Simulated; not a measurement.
# Sr2GaTaO6, a composed functional: a self-consistent calculation at fixed positions

Program: an electronic-structure code (development build), plane waves with its own PAW datasets. The cell is a known structure type with other elements put in, at an estimated volume, with no exact symmetry. It was generated, and needn't be a real material.

## Input

Lengths are in Å, energies in eV and positions fractional. Keys for the starting density, mixing and convergence are left out.

```yaml
crystal:
  lattice:
    - [0.04160784, 5.65051978, 0.03787873]
    - [5.58890562, 0.04160784, -0.00782934]
    - [2.82079952, 2.81924523, -3.89587043]
  atoms:
    - { symbol: Sr, position: [0.745819, 0.256496, 0.497811] }
    - { symbol: Sr, position: [0.246093, 0.76685, 0.493979] }
    - { symbol: Ga, position: [0.012523, 0.986339, 0.996244] }
    - { symbol: Ta, position: [0.497822, 0.494627, 0.003636] }
    - { symbol: O, position: [0.261772, 0.253765, 0.511627] }
    - { symbol: O, position: [0.760984, 0.760062, 0.487093] }
    - { symbol: O, position: [0.228259, 0.269995, 0.994758] }
    - { symbol: O, position: [0.275846, 0.772547, 0.998383] }
    - { symbol: O, position: [0.768735, 0.743424, 0.001393] }
    - { symbol: O, position: [0.734205, 0.243692, 0.995813] }
kpoints:
  mp_grid: { grid: [4, 4, 5], shift: [0.5, 0.5, 0.0] }
magnetization:
  spin_polarized: false
scf:
  occupations: { method: gaussian, width: 0.0154 }
  lower_state_search: "off"
hamiltonian:
  pseudopotentials: { kind: paw }
  xc: { exchange: rpbe, correlation: lda }
basis:
  ecutwfc: 420
```

## Result

- Free energy: -24515.0710 eV per cell, -2451.5071 eV per atom (its zero depends on the PAW datasets)
- Energy extrapolated to zero smearing: -24515.0710 eV per cell
- Valence electrons: 82
- k-points at the start of the run: 40
- Spin: not polarised

Electrons near each atom are the smooth valence density's integral over a sphere (radii in Å: Sr 1.40, Ga 1.40, Ta 1.40, O 0.95). The spheres may overlap, only waves up to 11 Å⁻¹ are summed, and the values aren't ionic charges.

| Atom | Electrons |
|---|---|
| Sr 1 | 8.04 |
| Sr 2 | 8.05 |
| Ga 3 | 13.12 |
| Ta 4 | 11.85 |
| O 5 | 5.83 |
| O 6 | 5.82 |
| O 7 | 5.80 |
| O 8 | 5.85 |
| O 9 | 5.81 |
| O 10 | 5.82 |

Long-wave Fourier components of the smooth valence density, as its integral over the cell times exp(-iG·r), in electrons:

| h k l | d, Å | Re | Im |
|---|---|---|---|
| 1 0 0 | 4.610 | 1.39 | -0.87 |
| 0 1 1 | 4.553 | 2.20 | 1.03 |
| 1 0 1 | 4.551 | 2.33 | -0.51 |
| 0 1 0 | 4.541 | 2.23 | 0.57 |
| 1 1 1 | 4.003 | 16.3 | -0.81 |
| 1 -1 0 | 3.944 | 16.4 | -3.02 |
| 0 0 1 | 3.911 | 16.7 | 0.01 |
| 2 0 1 | 2.825 | 15.0 | -1.57 |
| 1 1 0 | 2.808 | 14.2 | 0.55 |
| 0 2 1 | 2.794 | 14.4 | 1.58 |
| 1 -1 -1 | 2.793 | 14.0 | -0.38 |
| 1 1 2 | 2.787 | 14.2 | 1.14 |
| 1 -1 1 | 2.761 | 13.8 | -0.01 |
| 2 1 1 | 2.420 | -1.44 | -0.24 |

This state isn't known to be the ground state.
